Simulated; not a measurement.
# Ag6Ge2Y2, revPBE: a self-consistent calculation at fixed positions

Program: an electronic-structure code (development build), plane waves with its own PAW datasets. The cell is a known structure type with other elements put in, at an estimated volume. It was generated, and needn't be a real material.

## Input

Lengths are in Å, energies in eV and positions fractional. Keys for the starting density, mixing and convergence are left out.

```yaml
crystal:
  lattice:
    - [6.304565, 0.0, 0.0]
    - [0.0, 6.304565, 0.0]
    - [0.0, 0.0, 5.559398]
  atoms:
    - { symbol: Ag, position: [0.0, 0.5, 0.5] }
    - { symbol: Ag, position: [0.0, 0.0, 0.5] }
    - { symbol: Ag, position: [0.5, 0.0, 0.5] }
    - { symbol: Ag, position: [0.5, 0.5, 0.5] }
    - { symbol: Ag, position: [0.25, 0.25, 0.81975] }
    - { symbol: Ag, position: [0.75, 0.75, 0.18025] }
    - { symbol: Ge, position: [0.25, 0.25, 0.2656] }
    - { symbol: Ge, position: [0.75, 0.75, 0.7344] }
    - { symbol: "Y", position: [0.25, 0.75, 0.0] }
    - { symbol: "Y", position: [0.75, 0.25, 0.0] }
kpoints:
  mp_grid: { grid: [3, 3, 3], shift: [0.0, 0.0, 0.0] }
magnetization:
  spin_polarized: false
scf:
  occupations: { method: tetrahedron }
  lower_state_search: "off"
hamiltonian:
  pseudopotentials: { kind: paw }
  xc: revpbe
basis:
  ecutwfc: 420
```

## Result

- Free energy: -61884.5428 eV per cell, -6188.4543 eV per atom (its zero depends on the PAW datasets)
- Valence electrons: 164
- k-points at the start of the run: 6
- Spin: not polarised

Electrons near each atom are the smooth valence density's integral over a sphere (radii in Å: Ag 1.40, Ge 1.40, Y 1.40). The spheres may overlap, only waves up to 11 Å⁻¹ are summed, and the values aren't ionic charges.

| Atom | Electrons |
|---|---|
| Ag 1 | 18.12 |
| Ag 2 | 18.12 |
| Ag 3 | 18.12 |
| Ag 4 | 18.12 |
| Ag 5 | 18.17 |
| Ag 6 | 18.17 |
| Ge 7 | 13.06 |
| Ge 8 | 13.06 |
| Y 9 | 8.60 |
| Y 10 | 8.60 |

Long-wave Fourier components of the smooth valence density, as its integral over the cell times exp(-iG·r), in electrons:

| h k l | d, Å | Re | Im |
|---|---|---|---|
| 0 0 1 | 5.559 | -38.2 | 0.00 |
| 1 1 0 | 4.458 | -39.7 | 0.00 |
| 1 -1 0 | 4.458 | 39.7 | 0.00 |
| 0 1 1 | 4.170 | 5.05 | 0.00 |
| 0 1 -1 | 4.170 | -5.05 | 0.00 |
| 1 0 1 | 4.170 | 5.05 | 0.00 |
| 1 0 -1 | 4.170 | -5.05 | 0.00 |
| 1 1 1 | 3.478 | 2.16 | 0.00 |
| 1 1 -1 | 3.478 | 2.16 | 0.00 |
| 1 -1 1 | 3.478 | -2.16 | 0.00 |
| 1 -1 -1 | 3.478 | -2.16 | 0.00 |
| 0 2 0 | 3.152 | -4.37 | 0.00 |
| 2 0 0 | 3.152 | -4.37 | 0.00 |
| 0 0 2 | 2.780 | 23.8 | 0.00 |

This state isn't known to be the ground state.
